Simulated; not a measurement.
# K6P2, PBE: a self-consistent calculation at fixed positions

Program: an electronic-structure code (development build), plane waves with its own PAW datasets. The cell is a known structure type with other elements put in, at an estimated volume. It was generated, and needn't be a real material.

## Input

Lengths are in Å, energies in eV and positions fractional. Keys for the starting density, mixing and convergence are left out.

```yaml
crystal:
  lattice:
    - [5.72794, 0.0, 0.0]
    - [-2.86397, 4.960548, 0.0]
    - [0.0, 0.0, 10.235953]
  atoms:
    - { symbol: K, position: [0.0, 0.0, 0.25] }
    - { symbol: K, position: [0.0, 0.0, 0.75] }
    - { symbol: K, position: [0.3333, 0.6667, 0.5839] }
    - { symbol: K, position: [0.6666, 0.3333, 0.0839] }
    - { symbol: K, position: [0.3333, 0.6667, 0.9161] }
    - { symbol: K, position: [0.6667, 0.3334, 0.4161] }
    - { symbol: P, position: [0.3333, 0.6667, 0.25] }
    - { symbol: P, position: [0.6666, 0.3333, 0.75] }
kpoints:
  mp_grid: { grid: [4, 4, 2], shift: [0.0, 0.0, 0.5] }
magnetization:
  spin_polarized: false
scf:
  occupations: { method: fermi_dirac }
  lower_state_search: "off"
hamiltonian:
  pseudopotentials: { kind: paw }
  xc: pbe
basis:
  ecutwfc: 420
```

## Result

- Free energy: -10739.9081 eV per cell, -1342.4885 eV per atom (its zero depends on the PAW datasets)
- Energy extrapolated to zero smearing: -10739.9012 eV per cell
- Valence electrons: 64
- k-points at the start of the run: 16
- Spin: not polarised

Electrons near each atom are the smooth valence density's integral over a sphere (radii in Å: K 1.40, P 1.39). The spheres may overlap, only waves up to 11 Å⁻¹ are summed, and the values aren't ionic charges.

| Atom | Electrons |
|---|---|
| K 1 | 7.86 |
| K 2 | 7.86 |
| K 3 | 7.84 |
| K 4 | 7.84 |
| K 5 | 7.84 |
| K 6 | 7.84 |
| P 7 | 4.18 |
| P 8 | 4.18 |

Long-wave Fourier components of the smooth valence density, as its integral over the cell times exp(-iG·r), in electrons:

| h k l | d, Å | Re | Im |
|---|---|---|---|
| 0 0 2 | 5.118 | -8.23 | 0.00 |
| 0 1 0 | 4.960 | -3.92 | 0.00 |
| 1 0 0 | 4.960 | -3.92 | 0.00 |
| 1 -1 0 | 4.960 | -3.93 | -0.01 |
| 0 1 1 | 4.464 | -5.44 | 0.00 |
| 0 1 -1 | 4.464 | 5.45 | 0.00 |
| 1 0 1 | 4.464 | 5.44 | 0.00 |
| 1 0 -1 | 4.464 | -5.45 | 0.00 |
| 1 -1 1 | 4.464 | -5.45 | 0.00 |
| 1 -1 -1 | 4.464 | 5.45 | 0.00 |
| 0 1 2 | 3.562 | -14.8 | 0.00 |
| 0 1 -2 | 3.562 | -14.8 | 0.00 |
| 1 0 2 | 3.562 | -14.8 | 0.00 |
| 1 0 -2 | 3.562 | -14.8 | 0.00 |

This state isn't known to be the ground state.
